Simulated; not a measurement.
# Pd2Sr2Se2Cu2, PBE with spin-orbit coupling: a self-consistent calculation at fixed positions

Program: an electronic-structure code (development build), plane waves with its own PAW datasets. The cell is a known structure type with other elements put in, at an estimated volume. It was generated, and needn't be a real material.

## Input

Lengths are in Å, energies in eV and positions fractional. Keys for the starting density, mixing and convergence are left out.

```yaml
crystal:
  lattice:
    - [4.109399, 0.0, 0.0]
    - [0.0, 4.109399, 0.0]
    - [0.0, 0.0, 8.942975]
  atoms:
    - { symbol: Pd, position: [0.25, 0.75, 0.5] }
    - { symbol: Pd, position: [0.75, 0.25, 0.5] }
    - { symbol: Sr, position: [0.25, 0.25, 0.1601] }
    - { symbol: Sr, position: [0.75, 0.75, 0.8399] }
    - { symbol: Se, position: [0.25, 0.25, 0.6708] }
    - { symbol: Se, position: [0.75, 0.75, 0.3292] }
    - { symbol: Cu, position: [0.25, 0.75, 0.0] }
    - { symbol: Cu, position: [0.75, 0.25, 0.0] }
kpoints:
  mp_grid: { grid: [5, 5, 2], shift: [0.5, 0.5, 0.5] }
magnetization:
  noncollinear: true
  spin_orbit: true
scf:
  occupations: { method: fermi_dirac }
hamiltonian:
  pseudopotentials: { kind: paw_fr }
  xc: pbe
basis:
  ecutwfc: 420
```

## Result

- Free energy: -45227.7381 eV per cell, -5653.4673 eV per atom (its zero depends on the PAW datasets)
- Energy extrapolated to zero smearing: -45227.6453 eV per cell
- Valence electrons: 126
- k-points at the start of the run: 6
- Spin: spinor wavefunctions, with every site's spin moment under 0.01 μB

Electrons near each atom are the smooth valence density's integral over a sphere (radii in Å: Pd 1.40, Sr 1.40, Se 1.40, Cu 1.40). The spheres may overlap, only waves up to 11 Å⁻¹ are summed, and the values aren't ionic charges.

| Atom | Electrons |
|---|---|
| Pd 1 | 17.39 |
| Pd 2 | 17.39 |
| Sr 3 | 8.43 |
| Sr 4 | 8.43 |
| Se 5 | 15.16 |
| Se 6 | 15.16 |
| Cu 7 | 18.77 |
| Cu 8 | 18.77 |

Long-wave Fourier components of the smooth valence density, as its integral over the cell times exp(-iG·r), in electrons:

| h k l | d, Å | Re | Im |
|---|---|---|---|
| 0 0 1 | 8.943 | -2.30 | 0.00 |
| 0 0 2 | 4.471 | 42.6 | 0.00 |
| 0 1 1 | 3.734 | 11.8 | 0.00 |
| 0 1 -1 | 3.734 | -11.8 | 0.00 |
| 1 0 1 | 3.734 | 11.8 | 0.00 |
| 1 0 -1 | 3.734 | -11.8 | 0.00 |
| 0 1 2 | 3.026 | -26.7 | 0.00 |
| 0 1 -2 | 3.026 | 26.7 | 0.00 |
| 1 0 2 | 3.026 | -26.7 | 0.00 |
| 1 0 -2 | 3.026 | 26.7 | 0.00 |
| 0 0 3 | 2.981 | 18.4 | 0.00 |
| 1 1 0 | 2.906 | 21.3 | 0.00 |
| 1 -1 0 | 2.906 | -21.3 | 0.00 |
| 1 1 1 | 2.764 | 11.6 | 0.00 |

This state isn't known to be the ground state.
